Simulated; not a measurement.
# NiSnF6, r2SCAN: a self-consistent calculation at fixed positions

Program: an electronic-structure code (development build), plane waves with its own PAW datasets. The cell matches entry 1537436 of the Crystallography Open Database, at 0.983 times its volume per atom.

## Input

Lengths are in Å, energies in eV and positions fractional. Keys for the starting density, mixing and convergence are left out.

```yaml
crystal:
  lattice:
    - [2.561217, 4.436155, 0.0]
    - [-2.561217, 4.436155, 0.0]
    - [-2.561217, 1.478715, 4.561342]
  atoms:
    - { symbol: Ni, position: [0.5, 0.0, 0.5] }
    - { symbol: Sn, position: [0.0, 0.0, 0.0] }
    - { symbol: F, position: [0.421, 0.56, 0.249] }
    - { symbol: F, position: [0.019, 0.172, 0.249] }
    - { symbol: F, position: [0.809, 0.77, 0.249] }
    - { symbol: F, position: [0.579, 0.44, 0.751] }
    - { symbol: F, position: [0.981, 0.828, 0.751] }
    - { symbol: F, position: [0.191, 0.23, 0.751] }
kpoints:
  mp_grid: { grid: [4, 5, 4], shift: [0.5, 0.5, 0.0] }
magnetization:
  spin_polarized: false
scf:
  occupations: { method: fermi_dirac, width: 0.0137 }
  lower_state_search: "off"
hamiltonian:
  pseudopotentials: { kind: paw }
  xc: r2scan
basis:
  ecutwfc: 500
```

## Result

- Free energy: -16740.9164 eV per cell, -2092.6146 eV per atom (its zero depends on the PAW datasets)
- Energy extrapolated to zero smearing: -16740.9020 eV per cell
- Valence electrons: 74
- k-points at the start of the run: 40
- Spin: not polarised

Electrons near each atom are the smooth valence density's integral over a sphere (radii in Å: Ni 1.38, Sn 1.40, F 0.96). The spheres may overlap, only waves up to 11 Å⁻¹ are summed, and the values aren't ionic charges.

| Atom | Electrons |
|---|---|
| Ni 1 | 16.51 |
| Sn 2 | 13.02 |
| F 3 | 6.73 |
| F 4 | 6.73 |
| F 5 | 6.73 |
| F 6 | 6.73 |
| F 7 | 6.73 |
| F 8 | 6.73 |

Long-wave Fourier components of the smooth valence density, as its integral over the cell times exp(-iG·r), in electrons:

| h k l | d, Å | Re | Im |
|---|---|---|---|
| 0 0 1 | 4.561 | -4.79 | 0.00 |
| 0 1 1 | 4.220 | 0.85 | 0.00 |
| 1 1 0 | 4.220 | 0.85 | 0.00 |
| 1 0 0 | 4.220 | 0.85 | 0.00 |
| 0 1 0 | 3.722 | 19.7 | 0.00 |
| 1 0 -1 | 3.722 | 19.7 | 0.00 |
| 1 1 1 | 3.722 | 19.7 | 0.00 |
| 0 1 2 | 2.709 | 23.6 | 0.00 |
| 1 0 1 | 2.709 | 23.6 | 0.00 |
| 1 1 -1 | 2.709 | 23.6 | 0.00 |
| 1 2 1 | 2.561 | 6.21 | 0.00 |
| 1 -1 -1 | 2.561 | 6.21 | 0.00 |
| 2 1 0 | 2.561 | 6.20 | 0.00 |
| 0 1 -1 | 2.329 | -9.84 | 0.00 |

This state isn't known to be the ground state.
